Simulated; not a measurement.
# Al4O8H4, a composed functional: a self-consistent calculation at fixed positions

Program: an electronic-structure code (development build), plane waves with its own PAW datasets. The cell is a known structure type with other elements put in, at an estimated volume, with no exact symmetry. It was generated, and needn't be a real material.

## Input

Lengths are in Å, energies in eV and positions fractional. Keys for the starting density, mixing and convergence are left out.

```yaml
crystal:
  lattice:
    - [4.32445057, -0.1197555, 0.1327677]
    - [-0.25648927, 9.18095768, -0.04896229]
    - [0.08583903, -0.01478035, 2.82233662]
  atoms:
    - { symbol: Al, position: [0.046721, 0.854036, 0.734951] }
    - { symbol: Al, position: [0.952263, 0.141117, 0.244173] }
    - { symbol: Al, position: [0.552263, 0.644368, 0.247817] }
    - { symbol: Al, position: [0.458236, 0.355949, 0.748565] }
    - { symbol: O, position: [0.710286, 0.200897, 0.746892] }
    - { symbol: O, position: [0.285237, 0.801599, 0.238569] }
    - { symbol: O, position: [0.213253, 0.297571, 0.248372] }
    - { symbol: O, position: [0.78445, 0.699014, 0.770637] }
    - { symbol: O, position: [0.195455, 0.052722, 0.753519] }
    - { symbol: O, position: [0.799067, 0.943471, 0.256403] }
    - { symbol: O, position: [0.695642, 0.444353, 0.250302] }
    - { symbol: O, position: [0.304993, 0.554516, 0.753876] }
    - { symbol: H, position: [0.416402, 0.087922, 0.754491] }
    - { symbol: H, position: [0.595559, 0.911954, 0.254514] }
    - { symbol: H, position: [0.914168, 0.40962, 0.247923] }
    - { symbol: H, position: [0.08861, 0.587938, 0.743193] }
kpoints:
  mp_grid: { grid: [4, 2, 6], shift: [0.0, 0.5, 0.0] }
magnetization:
  spin_polarized: false
scf:
  occupations: { method: fermi_dirac }
  lower_state_search: "off"
hamiltonian:
  pseudopotentials: { kind: paw }
  xc: { exchange: r2scan, correlation: pbe }
basis:
  ecutwfc: 500
```

## Result

- Free energy: -6793.5113 eV per cell, -424.5945 eV per atom (its zero depends on the PAW datasets)
- Energy extrapolated to zero smearing: -6793.5113 eV per cell
- Valence electrons: 64
- k-points at the start of the run: 24
- Spin: not polarised

Electrons near each atom are the smooth valence density's integral over a sphere (radii in Å: Al 1.40, O 0.95, H 0.66). The spheres may overlap, only waves up to 11 Å⁻¹ are summed, and the values aren't ionic charges.

| Atom | Electrons |
|---|---|
| Al 1 | 4.34 |
| Al 2 | 4.24 |
| Al 3 | 4.31 |
| Al 4 | 4.27 |
| O 5 | 5.96 |
| O 6 | 5.97 |
| O 7 | 6.00 |
| O 8 | 6.04 |
| O 9 | 6.08 |
| O 10 | 6.14 |
| O 11 | 6.06 |
| O 12 | 6.05 |
| H 13 | 1.02 |
| H 14 | 1.24 |
| H 15 | 0.95 |
| H 16 | 0.97 |

Long-wave Fourier components of the smooth valence density, as its integral over the cell times exp(-iG·r), in electrons:

| h k l | d, Å | Re | Im |
|---|---|---|---|
| 0 1 0 | 9.170 | 0.14 | 0.06 |
| 0 2 0 | 4.585 | -1.14 | 0.21 |
| 1 0 0 | 4.314 | -0.29 | 0.13 |
| 1 -1 0 | 3.989 | 5.58 | -0.25 |
| 1 1 0 | 3.823 | 5.28 | -0.08 |
| 1 -2 0 | 3.232 | 0.75 | -0.09 |
| 1 2 0 | 3.059 | -0.90 | -0.06 |
| 0 3 0 | 3.057 | 0.01 | 0.51 |
| 0 0 1 | 2.818 | 0.85 | -0.04 |
| 0 1 -1 | 2.700 | -0.23 | 0.90 |
| 0 1 1 | 2.688 | -0.31 | 0.63 |
| 1 -3 0 | 2.562 | 5.10 | 0.28 |
| 1 3 0 | 2.432 | 5.27 | 0.09 |
| 1 0 1 | 2.428 | 0.44 | -0.29 |

This state isn't known to be the ground state.
